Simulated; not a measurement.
# Mn4Dy2, PBE: a self-consistent calculation at fixed positions

Program: an electronic-structure code (development build), plane waves with its own PAW datasets. The cell is a known structure type with other elements put in, at an estimated volume. It was generated, and needn't be a real material.

## Input

Lengths are in Å, energies in eV and positions fractional. Keys for the starting density, mixing and convergence are left out.

```yaml
crystal:
  lattice:
    - [0.0, 3.72307398, 3.72307398]
    - [3.72307398, 0.0, 3.72307398]
    - [3.72307398, 3.72307398, 0.0]
  atoms:
    - { symbol: Mn, position: [0.625, 0.625, 0.625] }
    - { symbol: Mn, position: [0.125, 0.625, 0.625] }
    - { symbol: Mn, position: [0.625, 0.625, 0.125] }
    - { symbol: Mn, position: [0.625, 0.125, 0.625] }
    - { symbol: Dy, position: [0.0, 0.0, 0.0] }
    - { symbol: Dy, position: [0.25, 0.25, 0.25] }
kpoints:
  mp_grid: { grid: [4, 4, 4], shift: [0.0, 0.0, 0.0] }
magnetization:
  spin_polarized: true
scf:
  occupations: { method: fermi_dirac }
hamiltonian:
  pseudopotentials: { kind: paw }
  xc: pbe
basis:
  ecutwfc: 420
```

## Result

- Free energy: -36805.5622 eV per cell, -6134.2604 eV per atom (its zero depends on the PAW datasets)
- Energy extrapolated to zero smearing: -36805.3268 eV per cell
- Valence electrons: 100
- k-points at the start of the run: 36 (the crystal's symmetry wasn't imposed)
- Spin: collinear
- Total spin moment of the cell: about 9.6 μB

Electrons near each atom are the smooth valence density's integral over a sphere (radii in Å: Mn 1.40, Dy 1.40). The spheres may overlap, only waves up to 11 Å⁻¹ are summed, and the values aren't ionic charges. The spin moments are the program's own, from other spheres that don't overlap.

| Atom | Electrons | Spin moment, μB |
|---|---|---|
| Mn 1 | 14.50 | -2.62 |
| Mn 2 | 14.50 | -2.62 |
| Mn 3 | 14.51 | 2.56 |
| Mn 4 | 14.51 | 2.56 |
| Dy 5 | 17.96 | 4.79 |
| Dy 6 | 17.96 | 4.79 |

Long-wave Fourier components of the smooth valence density, as its integral over the cell times exp(-iG·r), in electrons:

| h k l | d, Å | Re | Im |
|---|---|---|---|
| 0 0 1 | 4.299 | -2.02 | 2.02 |
| 0 1 0 | 4.299 | -2.02 | 2.02 |
| 1 0 0 | 4.299 | -2.02 | 2.02 |
| 1 1 1 | 4.299 | -2.02 | -2.02 |
| 0 1 -1 | 2.633 | 22.7 | 0.00 |
| 1 0 -1 | 2.633 | 22.6 | 0.00 |
| 1 1 2 | 2.633 | 22.6 | 0.00 |
| 1 2 1 | 2.633 | 22.6 | 0.00 |
| 1 -1 0 | 2.633 | 22.6 | 0.00 |
| 2 1 1 | 2.633 | 22.7 | 0.00 |
| 0 1 2 | 2.245 | 21.6 | 21.6 |
| 0 2 1 | 2.245 | 21.6 | 21.6 |
| 1 0 2 | 2.245 | 21.5 | 21.5 |
| 1 1 -1 | 2.245 | 21.5 | -21.5 |

This state isn't known to be the ground state. An open f shell has many self-consistent states, and a run often ends in a higher one.
